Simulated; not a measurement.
# O4Al2Rb2, a composed functional: a self-consistent calculation at fixed positions

Program: an electronic-structure code (development build), plane waves with its own PAW datasets. The cell is a known structure type with other elements put in, then strained and with its atoms displaced. It was generated, and needn't be a real material.

## Input

Lengths are in Å, energies in eV and positions fractional. Keys for the starting density, mixing and convergence are left out.

```yaml
crystal:
  lattice:
    - [-0.007756, 3.92256, 3.939406]
    - [3.931944, -0.07183, 4.00348]
    - [3.900307, 3.954996, -0.040193]
  atoms:
    - { symbol: O, position: [0.129277, 0.123706, 0.122507] }
    - { symbol: O, position: [0.625956, 0.11843, 0.130636] }
    - { symbol: O, position: [0.123644, 0.11683, 0.627495] }
    - { symbol: O, position: [0.120786, 0.610338, 0.139356] }
    - { symbol: Al, position: [0.996712, 0.99074, 0.003424] }
    - { symbol: Al, position: [0.239125, 0.245114, 0.270494] }
    - { symbol: Rb, position: [0.506371, 0.496424, 0.503233] }
    - { symbol: Rb, position: [0.75139, 0.754358, 0.747635] }
kpoints:
  mp_grid: { grid: [4, 4, 4], shift: [0.5, 0.0, 0.0] }
magnetization:
  spin_polarized: false
scf:
  occupations: { method: fermi_dirac, width: 0.1297 }
  lower_state_search: "off"
hamiltonian:
  pseudopotentials: { kind: paw }
  xc: { exchange: r2scan, correlation: pbe }
basis:
  ecutwfc: 500
```

## Result

- Free energy: -9922.1844 eV per cell, -1240.2730 eV per atom (its zero depends on the PAW datasets)
- Energy extrapolated to zero smearing: -9922.1844 eV per cell
- Valence electrons: 48
- k-points at the start of the run: 32
- Spin: not polarised

Electrons near each atom are the smooth valence density's integral over a sphere (radii in Å: O 0.95, Al 1.40, Rb 1.40). The spheres may overlap, only waves up to 11 Å⁻¹ are summed, and the values aren't ionic charges.

| Atom | Electrons |
|---|---|
| O 1 | 5.89 |
| O 2 | 5.90 |
| O 3 | 5.94 |
| O 4 | 5.89 |
| Al 5 | 4.88 |
| Al 6 | 5.28 |
| Rb 7 | 7.48 |
| Rb 8 | 7.48 |

Long-wave Fourier components of the smooth valence density, as the integral over the cell of the density times exp(-iG·r), in electrons:

| h k l | d, Å | Re | Im |
|---|---|---|---|
| 0 1 0 | 4.638 | 3.32 | -3.11 |
| 0 0 1 | 4.589 | 2.43 | -3.34 |
| 1 0 0 | 4.541 | 3.25 | -2.72 |
| 1 1 1 | 4.529 | 2.64 | 3.64 |
| 1 1 0 | 3.990 | -0.61 | 0.05 |
| 1 0 1 | 3.974 | -0.15 | -0.31 |
| 0 1 1 | 3.920 | -0.04 | 0.16 |
| 0 1 -1 | 2.853 | 8.42 | -0.73 |
| 1 2 1 | 2.805 | 8.17 | -0.16 |
| 1 -1 0 | 2.804 | 8.15 | 0.01 |
| 1 0 -1 | 2.788 | 8.00 | 0.02 |
| 2 1 1 | 2.780 | 8.00 | 0.28 |
| 1 1 2 | 2.777 | 7.97 | -0.90 |
| 1 2 0 | 2.425 | -7.90 | -9.00 |

This state isn't known to be the ground state.
